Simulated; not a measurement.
# Ag4La4, PBE: a self-consistent calculation at fixed positions

Program: an electronic-structure code (development build), plane waves with its own PAW datasets. The cell is strained, with displaced atoms. It was generated, and needn't be a real material.

## Input

Lengths are in Å, energies in eV and positions fractional. Keys for the starting density, mixing and convergence are left out.

```yaml
crystal:
  lattice:
    - [3.734055, 0.035359, -4.01479]
    - [0.060977, 7.697251, -0.009742]
    - [3.564845, 0.025617, 3.84558]
  atoms:
    - { symbol: Ag, position: [0.002792, 0.994345, 0.008175] }
    - { symbol: Ag, position: [0.99995, 0.499329, 0.995987] }
    - { symbol: Ag, position: [0.493526, 0.997493, 0.498481] }
    - { symbol: Ag, position: [0.503824, 0.502775, 0.495082] }
    - { symbol: La, position: [0.998219, 0.249752, 0.503895] }
    - { symbol: La, position: [0.007361, 0.750646, 0.490422] }
    - { symbol: La, position: [0.496104, 0.254233, 0.992977] }
    - { symbol: La, position: [0.501438, 0.74618, 0.010302] }
kpoints:
  mp_grid: { grid: [4, 3, 4], shift: [0.5, 0.5, 0.5] }
magnetization:
  spin_polarized: false
scf:
  occupations: { method: fermi_dirac }
  lower_state_search: "off"
hamiltonian:
  pseudopotentials: { kind: paw }
  xc: pbe
basis:
  ecutwfc: 420
```

## Result

- Free energy: -55364.7276 eV per cell, -6920.5910 eV per atom (its zero depends on the PAW datasets)
- Energy extrapolated to zero smearing: -55364.5725 eV per cell
- Valence electrons: 120
- k-points at the start of the run: 24
- Spin: not polarised

Electrons near each atom are the smooth valence density's integral over a sphere (radii in Å: Ag 1.40, La 1.40). The spheres may overlap, only waves up to 11 Å⁻¹ are summed, and the values aren't ionic charges.

| Atom | Electrons |
|---|---|
| Ag 1 | 18.08 |
| Ag 2 | 18.08 |
| Ag 3 | 18.07 |
| Ag 4 | 18.09 |
| La 5 | 8.19 |
| La 6 | 8.20 |
| La 7 | 8.19 |
| La 8 | 8.20 |

Long-wave Fourier components of the smooth valence density, as its integral over the cell times exp(-iG·r), in electrons:

| h k l | d, Å | Re | Im |
|---|---|---|---|
| 0 1 0 | 7.697 | -0.42 | 1.15 |
| 1 0 0 | 5.467 | 0.01 | -0.96 |
| 0 0 1 | 5.229 | -0.03 | -1.53 |
| 1 1 0 | 4.486 | 0.54 | -1.33 |
| 1 -1 0 | 4.429 | 0.20 | -1.25 |
| 0 1 1 | 4.346 | 0.89 | -0.88 |
| 0 1 -1 | 4.305 | -1.66 | 0.82 |
| 1 0 -1 | 3.927 | 36.2 | -0.02 |
| 0 2 0 | 3.848 | 36.2 | 1.18 |
| 1 0 1 | 3.646 | 36.1 | 0.22 |
| 1 1 -1 | 3.501 | -0.11 | 2.97 |
| 1 -1 -1 | 3.495 | 0.57 | 1.10 |
| 1 1 1 | 3.316 | -0.35 | 0.17 |
| 1 -1 1 | 3.275 | 0.65 | -1.55 |

This state isn't known to be the ground state.
